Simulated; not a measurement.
# Er2Sb2, PBE: a self-consistent calculation at fixed positions

Program: an electronic-structure code (development build), plane waves with its own PAW datasets. The cell is a known structure type with other elements put in, at an estimated volume. It was generated, and needn't be a real material.

## Input

Lengths are in Å, energies in eV and positions fractional. Keys for the starting density, mixing and convergence are left out.

```yaml
crystal:
  lattice:
    - [6.01727856, 3.00863928, 3.00863928]
    - [3.00863928, 6.01727856, 3.00863928]
    - [3.00863928, 3.00863928, 6.01727856]
  atoms:
    - { symbol: Er, position: [0.0, 0.0, 0.0], spin: 3.0 }
    - { symbol: Er, position: [0.5, 0.5, 0.5], spin: -3.0 }
    - { symbol: Sb, position: [0.25, 0.25, 0.25] }
    - { symbol: Sb, position: [0.75, 0.75, 0.75] }
kpoints:
  mp_grid: { grid: [5, 5, 5], shift: [0.5, 0.5, 0.5] }
magnetization:
  spin_polarized: true
scf:
  occupations: { method: gaussian, width: 0.0574 }
hamiltonian:
  pseudopotentials: { kind: paw }
  xc: pbe
basis:
  ecutwfc: 420
```

## Result

- Free energy: -37147.2053 eV per cell, -9286.8013 eV per atom (its zero depends on the PAW datasets)
- Energy extrapolated to zero smearing: -37147.2006 eV per cell
- Valence electrons: 74
- k-points at the start of the run: 63 (the crystal's symmetry wasn't imposed)
- Spin: collinear
- Total spin moment of the cell: about 0.0 μB

Electrons near each atom are the smooth valence density's integral over a sphere (radii in Å: Er 1.40, Sb 1.40). The spheres may overlap, only waves up to 11 Å⁻¹ are summed, and the values aren't ionic charges. The spin moments are the program's own, from other spheres that don't overlap.

| Atom | Electrons | Spin moment, μB |
|---|---|---|
| Er 1 | 19.95 | 2.66 |
| Er 2 | 19.95 | -2.66 |
| Sb 3 | 13.37 | 0.00 |
| Sb 4 | 13.37 | 0.00 |

Long-wave Fourier components of the smooth valence density, as its integral over the cell times exp(-iG·r), in electrons:

| h k l | d, Å | Re | Im |
|---|---|---|---|
| 2 2 2 | 3.474 | 11.5 | 0.00 |
| 0 1 1 | 3.474 | 11.5 | 0.00 |
| 1 1 0 | 3.474 | 11.5 | 0.00 |
| 1 0 1 | 3.474 | 11.5 | 0.00 |
| 1 2 1 | 3.009 | 46.8 | 0.00 |
| 2 1 1 | 3.009 | 46.8 | 0.00 |
| 1 1 2 | 3.009 | 46.8 | 0.00 |
| 3 3 2 | 2.127 | 34.3 | 0.00 |
| 1 -1 0 | 2.127 | 34.3 | 0.00 |
| 2 3 3 | 2.127 | 34.3 | 0.00 |
| 3 2 3 | 2.127 | 34.3 | 0.00 |
| 1 0 -1 | 2.127 | 34.3 | 0.00 |
| 0 1 -1 | 2.127 | 34.3 | 0.00 |
| 3 1 2 | 1.814 | 7.88 | 0.00 |

This state isn't known to be the ground state. An open f shell has many self-consistent states, and a run often ends in a higher one.
